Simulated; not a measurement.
# O2La2Se, r2SCAN: a self-consistent calculation at fixed positions

Program: an electronic-structure code (development build), plane waves with its own PAW datasets. The cell is a known structure type with other elements put in, then strained and with its atoms displaced. It was generated, and needn't be a real material.

## Input

Lengths are in Å, energies in eV and positions fractional. Keys for the starting density, mixing and convergence are left out.

```yaml
crystal:
  lattice:
    - [4.236061, -0.000143, 1.9e-05]
    - [-2.118155, 3.668611, 3.6e-05]
    - [3.3e-05, 9.1e-05, 7.260246]
  atoms:
    - { symbol: O, position: [0.614001, 0.322744, 0.628604] }
    - { symbol: O, position: [0.279028, 0.648211, 0.349492] }
    - { symbol: La, position: [0.686267, 0.338908, 0.257361] }
    - { symbol: La, position: [0.308934, 0.667458, 0.733853] }
    - { symbol: Se, position: [0.030049, 0.033768, 0.984293] }
kpoints:
  mp_grid: { grid: [5, 5, 3], shift: [0.0, 0.0, 0.0] }
magnetization:
  spin_polarized: false
scf:
  occupations: { method: fermi_dirac, width: 0.1155 }
  lower_state_search: "off"
hamiltonian:
  pseudopotentials: { kind: paw }
  xc: r2scan
basis:
  ecutwfc: 500
```

## Result

- Free energy: -19155.3535 eV per cell, -3831.0707 eV per atom (its zero depends on the PAW datasets)
- Energy extrapolated to zero smearing: -19155.3535 eV per cell
- Valence electrons: 50
- k-points at the start of the run: 38
- Spin: not polarised

Electrons near each atom are the smooth valence density's integral over a sphere (radii in Å: O 0.95, La 1.40, Se 1.40). The spheres may overlap, only waves up to 11 Å⁻¹ are summed, and the values aren't ionic charges.

| Atom | Electrons |
|---|---|
| O 1 | 5.60 |
| O 2 | 5.62 |
| La 3 | 8.13 |
| La 4 | 8.09 |
| Se 5 | 15.24 |

Long-wave Fourier components of the smooth valence density, as the integral over the cell of the density times exp(-iG·r), in electrons:

| h k l | d, Å | Re | Im |
|---|---|---|---|
| 0 0 1 | 7.260 | 6.09 | 0.93 |
| 1 -1 0 | 3.669 | 1.05 | -1.18 |
| 0 1 0 | 3.668 | 1.20 | -3.01 |
| 1 0 0 | 3.668 | 3.26 | -4.10 |
| 0 0 2 | 3.630 | -0.23 | 1.57 |
| 1 -1 -1 | 3.274 | 15.8 | -1.43 |
| 1 -1 1 | 3.274 | 13.8 | 3.97 |
| 0 1 1 | 3.274 | 13.6 | 0.18 |
| 0 1 -1 | 3.274 | 16.1 | -4.02 |
| 1 0 1 | 3.274 | 17.2 | -2.00 |
| 1 0 -1 | 3.274 | 12.2 | -0.65 |
| 1 -1 -2 | 2.580 | 20.2 | -0.92 |
| 0 1 2 | 2.580 | 7.75 | -1.39 |
| 1 -1 2 | 2.580 | 8.06 | 0.19 |

This state isn't known to be the ground state.
